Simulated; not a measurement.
# Ag4Al4S8, PBE: a self-consistent calculation at fixed positions

Program: an electronic-structure code (development build), plane waves with its own PAW datasets. The cell is a slab in vacuum. It was generated, and needn't be a real material.

## Input

Lengths are in Å, energies in eV and positions fractional. Keys for the starting density, mixing and convergence are left out.

```yaml
crystal:
  lattice:
    - [6.301838, 0.0, 0.0]
    - [2.60176, -5.22893, 0.0]
    - [0.0, 0.0, 17.948685]
  atoms:
    - { symbol: Ag, position: [0.676659, 0.147694, 0.182649] }
    - { symbol: Ag, position: [0.238731, 0.360872, 0.459152] }
    - { symbol: Ag, position: [0.089674, 0.469708, 0.251295] }
    - { symbol: Ag, position: [0.619438, 0.700312, 0.52822] }
    - { symbol: Al, position: [0.941656, 0.525707, 0.042278] }
    - { symbol: Al, position: [0.454422, 0.792548, 0.316156] }
    - { symbol: Al, position: [0.32351, 0.856216, 0.113263] }
    - { symbol: Al, position: [0.876742, 0.060892, 0.395655] }
    - { symbol: S, position: [0.370043, 0.608628, 0.222304] }
    - { symbol: S, position: [0.887865, 0.88087, 0.495701] }
    - { symbol: S, position: [0.010295, 0.25939, 0.133607] }
    - { symbol: S, position: [0.557615, 0.493324, 0.407841] }
    - { symbol: S, position: [0.601669, 0.91665, 0.077696] }
    - { symbol: S, position: [0.136213, 0.143796, 0.364862] }
    - { symbol: S, position: [0.234563, 0.638481, 0.024275] }
    - { symbol: S, position: [0.728463, 0.910169, 0.305704] }
kpoints:
  mp_grid: { grid: [3, 4, 1], shift: [0.5, 0.0, 0.0] }
magnetization:
  spin_polarized: false
scf:
  occupations: { method: fermi_dirac }
  lower_state_search: "off"
hamiltonian:
  pseudopotentials: { kind: paw }
  xc: pbe
basis:
  ecutwfc: 420
```

## Result

- Free energy: -39735.4541 eV per cell, -2483.4659 eV per atom (its zero depends on the PAW datasets)
- Energy extrapolated to zero smearing: -39735.4455 eV per cell
- Valence electrons: 136
- k-points at the start of the run: 7
- Spin: not polarised

Electrons near each atom are the smooth valence density's integral over a sphere (radii in Å: Ag 1.40, Al 1.40, S 1.32). The spheres may overlap, only waves up to 11 Å⁻¹ are summed, and the values aren't ionic charges.

| Atom | Electrons |
|---|---|
| Ag 1 | 18.03 |
| Ag 2 | 17.95 |
| Ag 3 | 18.06 |
| Ag 4 | 17.91 |
| Al 5 | 2.17 |
| Al 6 | 2.66 |
| Al 7 | 2.62 |
| Al 8 | 3.02 |
| S 9 | 5.57 |
| S 10 | 5.42 |
| S 11 | 5.47 |
| S 12 | 5.42 |
| S 13 | 5.50 |
| S 14 | 5.67 |
| S 15 | 5.38 |
| S 16 | 5.56 |

Long-wave Fourier components of the smooth valence density, as its integral over the cell times exp(-iG·r), in electrons:

| h k l | d, Å | Re | Im |
|---|---|---|---|
| 0 0 1 | 17.949 | -28.3 | -71.3 |
| 0 0 2 | 8.974 | 9.53 | -9.24 |
| 0 0 3 | 5.983 | -37.0 | 3.20 |
| 1 0 0 | 5.642 | -4.20 | 0.75 |
| 1 0 1 | 5.382 | 3.70 | -4.05 |
| 1 0 -1 | 5.382 | 8.18 | 9.56 |
| 0 1 0 | 5.229 | -17.5 | -4.51 |
| 1 1 0 | 5.144 | -23.3 | 15.0 |
| 0 1 1 | 5.020 | -4.06 | 0.50 |
| 0 1 -1 | 5.020 | 32.3 | -12.3 |
| 1 1 1 | 4.945 | 36.7 | 17.5 |
| 1 1 -1 | 4.945 | -1.70 | 0.96 |
| 1 0 2 | 4.777 | 5.17 | 5.21 |
| 1 0 -2 | 4.777 | -33.0 | -11.3 |

This state isn't known to be the ground state.
